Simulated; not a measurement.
# Ni2Li2F8, PBE +U: a self-consistent calculation at fixed positions

Program: an electronic-structure code (development build), plane waves with its own PAW datasets. The cell is a known structure type with other elements put in, at an estimated volume. It was generated, and needn't be a real material.

## Input

Lengths are in Å, energies in eV and positions fractional. Keys for the starting density, mixing and convergence are left out.

```yaml
crystal:
  lattice:
    - [3.43515429, 0.0, 0.0]
    - [1.71757765, -7.10675952, 0.0]
    - [0.0, 0.0, -5.00353067]
  atoms:
    - { symbol: Ni, position: [0.5836, 0.8328, 0.75], spin: 2.0 }
    - { symbol: Ni, position: [0.4164, 0.1672, 0.25], spin: 2.0 }
    - { symbol: Li, position: [0.1917, 0.6166, 0.25] }
    - { symbol: Li, position: [0.8083, 0.3834, 0.75] }
    - { symbol: F, position: [0.6691, 0.6618, 0.9885] }
    - { symbol: F, position: [0.3309, 0.3382, 0.4885] }
    - { symbol: F, position: [0.3309, 0.3382, 0.0115] }
    - { symbol: F, position: [0.6691, 0.6618, 0.5115] }
    - { symbol: F, position: [0.082, 0.836, 0.75] }
    - { symbol: F, position: [0.918, 0.164, 0.25] }
    - { symbol: F, position: [0.5, 0.0, 0.0] }
    - { symbol: F, position: [0.5, 0.0, 0.5] }
kpoints:
  mp_grid: { grid: [5, 3, 4], shift: [0.0, 0.5, 0.0] }
magnetization:
  spin_polarized: true
scf:
  occupations: { method: methfessel_paxton, width: 0.016 }
  lower_state_search: "off"
hamiltonian:
  pseudopotentials: { kind: paw }
  xc: pbe
  hubbard:
    projectors: all-electron-ortho-atomic
    sites: [{ species: Ni, l: d, u_eff: 3.81 }]
basis:
  ecutwfc: 420
```

## Result

- Free energy: -18551.0155 eV per cell, -1545.9180 eV per atom (its zero depends on the PAW datasets)
- Energy extrapolated to zero smearing: -18551.0155 eV per cell
- Valence electrons: 98
- k-points at the start of the run: 24
- Spin: collinear
- Total spin moment of the cell: about 2.0 μB

Electrons near each atom are the smooth valence density's integral over a sphere (radii in Å: Ni 1.38, Li 1.40, F 0.96). The spheres may overlap, only waves up to 11 Å⁻¹ are summed, and the values aren't ionic charges. The spin moments are the program's own, from other spheres that don't overlap.

| Atom | Electrons | Spin moment, μB |
|---|---|---|
| Ni 1 | 21.11 | 0.92 |
| Ni 2 | 21.11 | 0.92 |
| Li 3 | 2.64 | 0.00 |
| Li 4 | 2.64 | 0.00 |
| F 5 | 6.80 | 0.02 |
| F 6 | 6.80 | 0.02 |
| F 7 | 6.80 | 0.02 |
| F 8 | 6.80 | 0.02 |
| F 9 | 6.90 | 0.00 |
| F 10 | 6.90 | 0.00 |
| F 11 | 6.89 | -0.03 |
| F 12 | 6.89 | -0.03 |

Long-wave Fourier components of the smooth valence density, as its integral over the cell times exp(-iG·r), in electrons:

| h k l | d, Å | Re | Im |
|---|---|---|---|
| 0 1 0 | 7.107 | 19.0 | 0.00 |
| 0 1 1 | 4.091 | -35.2 | 0.00 |
| 0 1 -1 | 4.091 | 35.2 | 0.00 |
| 0 2 0 | 3.553 | -18.3 | 0.00 |
| 1 0 0 | 3.339 | -35.5 | 0.00 |
| 1 1 0 | 3.339 | -35.5 | 0.00 |
| 0 2 1 | 2.897 | -34.2 | 0.00 |
| 0 2 -1 | 2.897 | 34.2 | 0.00 |
| 1 2 0 | 2.781 | 7.87 | 0.00 |
| 1 -1 0 | 2.781 | 7.87 | 0.00 |
| 1 0 1 | 2.777 | -12.3 | 0.00 |
| 1 0 -1 | 2.777 | 12.3 | 0.00 |
| 1 1 1 | 2.777 | 12.3 | 0.00 |
| 1 1 -1 | 2.777 | -12.3 | 0.00 |

This state isn't known to be the ground state.
